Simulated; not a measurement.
# Na2S4Sb2, a composed functional: a self-consistent calculation at fixed positions

Program: an electronic-structure code (development build), plane waves with its own PAW datasets. The cell matches entry 1530128 of the Crystallography Open Database, at 0.977 times its volume per atom.

## Input

Lengths are in Å, energies in eV and positions fractional. Keys for the starting density, mixing and convergence are left out.

```yaml
crystal:
  lattice:
    - [5.783489, 0.0, 0.0]
    - [-0.007066, 5.780512, 0.0]
    - [-2.699504, -2.704972, 5.60136]
  atoms:
    - { symbol: Na, position: [0.3684, 0.6338, 0.7495] }
    - { symbol: Na, position: [0.6316, 0.3662, 0.2505] }
    - { symbol: S, position: [0.3091, 0.1319, 0.7399] }
    - { symbol: S, position: [0.6909, 0.8681, 0.2601] }
    - { symbol: Sb, position: [0.10271, 0.89721, 0.25] }
    - { symbol: Sb, position: [0.89729, 0.10279, 0.75] }
    - { symbol: S, position: [0.1319, 0.3093, 0.2406] }
    - { symbol: S, position: [0.8681, 0.6907, 0.7594] }
kpoints:
  mp_grid: { grid: [2, 2, 2], shift: [0, 0, 0] }
magnetization:
  spin_polarized: false
scf:
  occupations: { method: fermi_dirac }
hamiltonian:
  pseudopotentials: { kind: paw }
  xc:
    exchange: pbe
    correlation: pbe
    exx: { coeff: 0.174, omega: 0.142 }
basis:
  ecutwfc: 420
```

## Result

The hybrid ran on the mesh above. Its free energy and density were then corrected to a 4×4×3 mesh, by adding the change that a PBE run showed between the two meshes.

- Free energy: -19563.2091 eV per cell, -2445.4011 eV per atom (its zero depends on the PAW datasets)
- Valence electrons: 72
- k-points at the start of the run: 8
- Spin: not polarised

Electrons near each atom are the smooth valence density's integral over a sphere (radii in Å: Na 1.40, S 1.32, Sb 1.40). The spheres may overlap, only waves up to 11 Å⁻¹ are summed, and the values aren't ionic charges.

| Atom | Electrons |
|---|---|
| Na 1 | 8.26 |
| Na 2 | 8.26 |
| S 3 | 5.37 |
| S 4 | 5.37 |
| Sb 5 | 13.03 |
| Sb 6 | 13.03 |
| S 7 | 5.37 |
| S 8 | 5.37 |

Long-wave Fourier components of the smooth valence density, as the integral over the cell of the density times exp(-iG·r), in electrons:

| h k l | d, Å | Re | Im |
|---|---|---|---|
| 0 0 1 | 5.601 | -0.09 | 0.00 |
| 1 0 0 | 5.209 | 11.5 | 0.00 |
| 0 1 0 | 5.205 | 11.6 | 0.00 |
| 1 0 -1 | 5.068 | 1.67 | 0.00 |
| 0 1 -1 | 5.067 | -1.48 | 0.00 |
| 1 -1 0 | 4.091 | 11.4 | 0.00 |
| 1 1 -1 | 4.081 | -0.24 | 0.00 |
| 1 1 0 | 3.375 | 21.3 | 0.00 |
| 1 -1 1 | 3.304 | -20.9 | 0.00 |
| 1 -1 -1 | 3.303 | 20.9 | 0.00 |
| 1 1 -2 | 3.227 | -20.7 | 0.00 |
| 1 0 1 | 3.186 | 0.43 | 0.00 |
| 0 1 1 | 3.184 | -0.50 | 0.00 |
| 0 1 -2 | 3.090 | -6.03 | 0.00 |

This state isn't known to be the ground state.
